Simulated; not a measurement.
# Si2SrPd2, r2SCAN: a self-consistent calculation at fixed positions

Program: an electronic-structure code (development build), plane waves with its own PAW datasets. The cell matches entry 1538944 of the Crystallography Open Database, at 1.009 times its volume per atom.

## Input

Lengths are in Å, energies in eV and positions fractional. Keys for the starting density, mixing and convergence are left out.

```yaml
crystal:
  lattice:
    - [-2.16172066, 2.16172066, 4.95339983]
    - [2.16172066, -2.16172066, 4.95339983]
    - [2.16172066, 2.16172066, -4.95339983]
  atoms:
    - { symbol: Si, position: [0.375, 0.375, 0.0] }
    - { symbol: Si, position: [0.625, 0.625, 0.0] }
    - { symbol: Sr, position: [0.0, 0.0, 0.0] }
    - { symbol: Pd, position: [0.75, 0.25, 0.5] }
    - { symbol: Pd, position: [0.25, 0.75, 0.5] }
kpoints:
  mp_grid: { grid: [5, 5, 6], shift: [0.5, 0.5, 0.0] }
magnetization:
  spin_polarized: false
scf:
  occupations: { method: gaussian, width: 0.0928 }
  lower_state_search: "off"
hamiltonian:
  pseudopotentials: { kind: paw }
  xc: r2scan
basis:
  ecutwfc: 500
```

## Result

- Free energy: -18808.5661 eV per cell, -3761.7132 eV per atom (its zero depends on the PAW datasets)
- Energy extrapolated to zero smearing: -18808.5585 eV per cell
- Valence electrons: 54
- k-points at the start of the run: 48
- Spin: not polarised

Electrons near each atom are the smooth valence density's integral over a sphere (radii in Å: Si 1.40, Sr 1.40, Pd 1.40). The spheres may overlap, only waves up to 11 Å⁻¹ are summed, and the values aren't ionic charges.

| Atom | Electrons |
|---|---|
| Si 1 | 3.50 |
| Si 2 | 3.50 |
| Sr 3 | 8.08 |
| Pd 4 | 17.48 |
| Pd 5 | 17.48 |

Long-wave Fourier components of the smooth valence density, as its integral over the cell times exp(-iG·r), in electrons:

| h k l | d, Å | Re | Im |
|---|---|---|---|
| 1 1 -1 | 4.953 | -23.2 | 0.00 |
| 0 1 0 | 3.962 | 3.38 | 0.00 |
| 0 1 -1 | 3.962 | 3.37 | 0.00 |
| 1 0 0 | 3.962 | 3.38 | 0.00 |
| 1 0 -1 | 3.962 | 3.37 | 0.00 |
| 0 0 1 | 3.057 | -16.8 | 0.00 |
| 1 -1 0 | 3.057 | -16.8 | 0.00 |
| 2 1 -2 | 2.624 | 4.76 | 0.00 |
| 1 2 -2 | 2.624 | 4.76 | 0.00 |
| 1 2 -1 | 2.624 | 4.76 | 0.00 |
| 2 1 -1 | 2.624 | 4.76 | 0.00 |
| 0 2 -1 | 2.602 | 24.3 | 0.00 |
| 1 1 0 | 2.602 | 24.3 | 0.00 |
| 1 1 -2 | 2.602 | 24.3 | 0.00 |

This state isn't known to be the ground state.
